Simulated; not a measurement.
# Ni3Se4, B3LYP5: a self-consistent calculation at fixed positions

Program: an electronic-structure code (development build), plane waves with its own PAW datasets. The cell is strained, with displaced atoms. It was generated, and needn't be a real material.

## Input

Lengths are in Å, energies in eV and positions fractional. Keys for the starting density, mixing and convergence are left out.

```yaml
crystal:
  lattice:
    - [-0.011115, 3.648284, -0.003965]
    - [6.231673, -0.018939, -0.001013]
    - [-3.115948, 1.839299, -5.257175]
  atoms:
    - { symbol: Ni, position: [0.051019, 0.031971, 0.007479] }
    - { symbol: Ni, position: [0.259846, 0.705616, 0.490224] }
    - { symbol: Ni, position: [0.769933, 0.247641, 0.471904] }
    - { symbol: Se, position: [0.085553, 0.256696, 0.76931] }
    - { symbol: Se, position: [0.826467, 0.772623, 0.189278] }
    - { symbol: Se, position: [0.639032, 0.757186, 0.80636] }
    - { symbol: Se, position: [0.426707, 0.280491, 0.225668] }
kpoints:
  mp_grid: { grid: [3, 2, 2], shift: [0, 0, 0] }
magnetization:
  spin_polarized: false
scf:
  occupations: { method: methfessel_paxton, width: 0.0251 }
hamiltonian:
  pseudopotentials: { kind: paw }
  xc: b3lyp5
basis:
  ecutwfc: 420
```

## Result

The hybrid ran on the mesh above. Its free energy and density were then corrected to a 5×4×4 mesh, by adding the change that a BLYP run showed between the two meshes.

- Free energy: -39429.0069 eV per cell, -5632.7153 eV per atom (its zero depends on the PAW datasets)
- Valence electrons: 118
- k-points at the start of the run: 8
- Spin: not polarised

Electrons near each atom are the smooth valence density's integral over a sphere (radii in Å: Ni 1.38, Se 1.40). The spheres may overlap, only waves up to 11 Å⁻¹ are summed, and the values aren't ionic charges.

| Atom | Electrons |
|---|---|
| Ni 1 | 18.16 |
| Ni 2 | 17.54 |
| Ni 3 | 17.67 |
| Se 4 | 14.92 |
| Se 5 | 14.95 |
| Se 6 | 15.13 |
| Se 7 | 15.30 |

Long-wave Fourier components of the smooth valence density, as its integral over the cell times exp(-iG·r), in electrons:

| h k l | d, Å | Re | Im |
|---|---|---|---|
| 0 1 0 | 5.363 | 11.1 | -3.78 |
| 0 1 -1 | 5.358 | 22.6 | 3.05 |
| 0 0 1 | 5.256 | -2.27 | -4.42 |
| 1 0 1 | 3.449 | 15.3 | 8.57 |
| 1 0 0 | 3.444 | 12.0 | 3.45 |
| 1 -1 1 | 3.157 | 20.5 | -8.07 |
| 1 1 0 | 3.140 | 12.6 | -4.27 |
| 0 2 -1 | 3.116 | 23.1 | 3.33 |
| 0 1 1 | 3.056 | 15.7 | 2.65 |
| 0 1 -2 | 3.053 | 8.08 | 4.14 |
| 1 -1 2 | 2.708 | -47.0 | -8.83 |
| 1 -1 0 | 2.705 | 15.8 | 8.96 |
| 1 1 1 | 2.699 | 7.90 | -13.7 |
| 1 1 -1 | 2.693 | -49.6 | -0.96 |

This state isn't known to be the ground state.
